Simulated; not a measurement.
# TlBiSe2, PBEsol: a self-consistent calculation at fixed positions

Program: an electronic-structure code (development build), plane waves with its own PAW datasets. The cell is a known structure type with other elements put in, at an estimated volume. It was generated, and needn't be a real material.

## Input

Lengths are in Å, energies in eV and positions fractional. Keys for the starting density, mixing and convergence are left out.

```yaml
crystal:
  lattice:
    - [2.12208, 3.675545, 0.0]
    - [-2.12208, 3.675545, 0.0]
    - [0.0, -2.450363, 7.539476]
  atoms:
    - { symbol: Tl, position: [0.5, 0.5, 0.5] }
    - { symbol: Bi, position: [0.0, 0.0, 0.0] }
    - { symbol: Se, position: [0.2624, 0.2624, 0.7872] }
    - { symbol: Se, position: [0.7376, 0.7376, 0.2128] }
kpoints:
  mp_grid: { grid: [5, 5, 3], shift: [0.5, 0.5, 0.0] }
magnetization:
  spin_polarized: false
scf:
  occupations: { method: fermi_dirac }
  lower_state_search: "off"
hamiltonian:
  pseudopotentials: { kind: paw }
  xc: pbesol
basis:
  ecutwfc: 420
```

## Result

- Free energy: -34387.7534 eV per cell, -8596.9383 eV per atom (its zero depends on the PAW datasets)
- Energy extrapolated to zero smearing: -34387.7520 eV per cell
- Valence electrons: 60
- k-points at the start of the run: 24
- Spin: not polarised

Electrons near each atom are the smooth valence density's integral over a sphere (radii in Å: Tl 1.40, Bi 1.40, Se 1.40). The spheres may overlap, only waves up to 11 Å⁻¹ are summed, and the values aren't ionic charges.

| Atom | Electrons |
|---|---|
| Tl 1 | 11.16 |
| Bi 2 | 12.64 |
| Se 3 | 14.95 |
| Se 4 | 14.95 |

Long-wave Fourier components of the smooth valence density, as its integral over the cell times exp(-iG·r), in electrons:

| h k l | d, Å | Re | Im |
|---|---|---|---|
| 0 0 1 | 7.540 | 8.62 | 0.00 |
| 0 0 2 | 3.770 | -4.03 | 0.00 |
| 0 1 0 | 3.628 | -0.81 | 0.00 |
| 1 1 -1 | 3.628 | -0.81 | 0.00 |
| 1 0 0 | 3.628 | -0.81 | 0.00 |
| 0 1 -1 | 3.496 | -6.51 | 0.00 |
| 1 1 0 | 3.496 | -6.52 | 0.00 |
| 1 0 -1 | 3.496 | -6.51 | 0.00 |
| 0 1 1 | 3.082 | 36.3 | 0.00 |
| 1 0 1 | 3.082 | 36.3 | 0.00 |
| 1 1 -2 | 3.082 | 36.3 | 0.00 |
| 0 1 -2 | 2.853 | -7.10 | 0.00 |
| 1 0 -2 | 2.853 | -7.10 | 0.00 |
| 1 1 1 | 2.853 | -7.11 | 0.00 |

This state isn't known to be the ground state.
